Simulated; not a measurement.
# Sr2F2Cu2Sb2, r2SCAN +U: a self-consistent calculation at fixed positions

Program: an electronic-structure code (development build), plane waves with its own PAW datasets. The cell is a known structure type with other elements put in, at an estimated volume. It was generated, and needn't be a real material.

## Input

Lengths are in Å, energies in eV and positions fractional. Keys for the starting density, mixing and convergence are left out.

```yaml
crystal:
  lattice:
    - [4.35804877, 0.0, 0.0]
    - [0.0, 4.35804877, 0.0]
    - [0.0, 0.0, 9.60198554]
  atoms:
    - { symbol: Sr, position: [0.75, 0.75, 0.35079] }
    - { symbol: Sr, position: [0.25, 0.25, 0.64921] }
    - { symbol: F, position: [0.25, 0.75, 0.5] }
    - { symbol: F, position: [0.75, 0.25, 0.5] }
    - { symbol: Cu, position: [0.25, 0.75, 0.0] }
    - { symbol: Cu, position: [0.75, 0.25, 0.0] }
    - { symbol: Sb, position: [0.25, 0.25, 0.16604] }
    - { symbol: Sb, position: [0.75, 0.75, 0.83396] }
kpoints:
  mp_grid: { grid: [4, 4, 2], shift: [0.0, 0.0, 0.5] }
magnetization:
  spin_polarized: true
scf:
  occupations: { method: fermi_dirac }
hamiltonian:
  pseudopotentials: { kind: paw }
  xc: r2scan
  hubbard: { projectors: atomic, sites: [{ species: Cu, l: d, u_eff: 2.4 }] }
total_charge: -1
basis:
  ecutwfc: 500
```

## Result

- Free energy: -34990.2553 eV per cell, -4373.7819 eV per atom (its zero depends on the PAW datasets)
- Energy extrapolated to zero smearing: -34990.2336 eV per cell
- Valence electrons: 103
- k-points at the start of the run: 6
- Spin: collinear, with every site's spin moment under 0.01 μB

Electrons near each atom are the smooth valence density's integral over a sphere (radii in Å: Sr 1.40, F 0.96, Cu 1.40, Sb 1.40). The spheres may overlap, only waves up to 11 Å⁻¹ are summed, and the values aren't ionic charges.

| Atom | Electrons |
|---|---|
| Sr 1 | 7.97 |
| Sr 2 | 7.97 |
| F 3 | 6.73 |
| F 4 | 6.73 |
| Cu 5 | 18.48 |
| Cu 6 | 18.48 |
| Sb 7 | 13.24 |
| Sb 8 | 13.24 |

Long-wave Fourier components of the smooth valence density, as its integral over the cell times exp(-iG·r), in electrons:

| h k l | d, Å | Re | Im |
|---|---|---|---|
| 0 0 1 | 9.602 | 26.8 | 0.00 |
| 0 0 2 | 4.801 | 30.8 | 0.00 |
| 0 1 1 | 3.968 | -9.17 | 0.00 |
| 0 1 -1 | 3.968 | 9.17 | 0.00 |
| 1 0 1 | 3.968 | -9.17 | 0.00 |
| 1 0 -1 | 3.968 | 9.17 | 0.00 |
| 0 1 2 | 3.227 | -25.8 | 0.00 |
| 0 1 -2 | 3.227 | 25.8 | 0.00 |
| 1 0 2 | 3.227 | -25.8 | 0.00 |
| 1 0 -2 | 3.227 | 25.8 | 0.00 |
| 0 0 3 | 3.201 | 9.30 | 0.00 |
| 1 1 0 | 3.082 | 13.1 | 0.00 |
| 1 -1 0 | 3.082 | -13.1 | 0.00 |
| 1 1 1 | 2.934 | 14.5 | 0.00 |

This state isn't known to be the ground state.
